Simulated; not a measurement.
# Li2F2, HSE06: a self-consistent calculation at fixed positions

Program: an electronic-structure code (development build), plane waves with its own PAW datasets. The cell is strained, with displaced atoms. It was generated, and needn't be a real material.

## Input

Lengths are in Å, energies in eV and positions fractional. Keys for the starting density, mixing and convergence are left out.

```yaml
crystal:
  lattice:
    - [-2.119984, 4.173562, 1.945264]
    - [1.910639, -0.094229, 1.924378]
    - [1.839773, 1.958358, -0.023364]
  atoms:
    - { symbol: Li, position: [0.988773, 0.962382, 0.052635] }
    - { symbol: Li, position: [0.487894, 0.523483, 0.006167] }
    - { symbol: F, position: [0.242577, 0.769794, 0.50967] }
    - { symbol: F, position: [0.755147, 0.260692, 0.497644] }
kpoints:
  mp_grid: { grid: [2, 5, 5], shift: [0, 0, 0] }
magnetization:
  spin_polarized: false
scf:
  occupations: { method: fermi_dirac }
hamiltonian:
  pseudopotentials: { kind: paw }
  xc: hse06
basis:
  ecutwfc: 420
```

## Result

The hybrid ran on the mesh above. Its free energy and density were then corrected to a 4×7×8 mesh, by adding the change that a PBE run showed between the two meshes.

- Free energy: -2032.1035 eV per cell, -508.0259 eV per atom (its zero depends on the PAW datasets)
- Valence electrons: 20
- k-points at the start of the run: 26
- Spin: not polarised

Electrons near each atom are the smooth valence density's integral over a sphere (radii in Å: Li 1.40, F 0.96). The spheres may overlap, only waves up to 11 Å⁻¹ are summed, and the values aren't ionic charges.

| Atom | Electrons |
|---|---|
| Li 1 | 4.24 |
| Li 2 | 3.85 |
| F 3 | 6.81 |
| F 4 | 6.81 |

Long-wave Fourier components of the smooth valence density, as its integral over the cell times exp(-iG·r), in electrons:

| h k l | d, Å | Re | Im |
|---|---|---|---|
| 1 0 0 | 4.696 | 0.52 | -0.01 |
| 1 0 1 | 2.385 | -0.07 | -0.50 |
| 0 1 0 | 2.360 | 0.25 | 0.61 |
| 2 0 0 | 2.348 | -6.16 | 0.36 |
| 1 -1 0 | 2.329 | -6.09 | -0.88 |
| 0 1 1 | 2.268 | -0.58 | 0.22 |
| 0 0 1 | 2.225 | -5.86 | -0.39 |
| 1 1 1 | 2.189 | -5.62 | 0.78 |
| 2 0 1 | 2.040 | 11.3 | -0.19 |
| 1 1 0 | 1.941 | 10.6 | -0.35 |
| 1 -1 -1 | 1.922 | 10.5 | 1.58 |
| 2 -1 0 | 1.891 | -0.74 | -0.67 |
| 2 1 1 | 1.785 | -0.09 | 0.12 |
| 1 0 -1 | 1.771 | -0.64 | 0.38 |

This state isn't known to be the ground state.
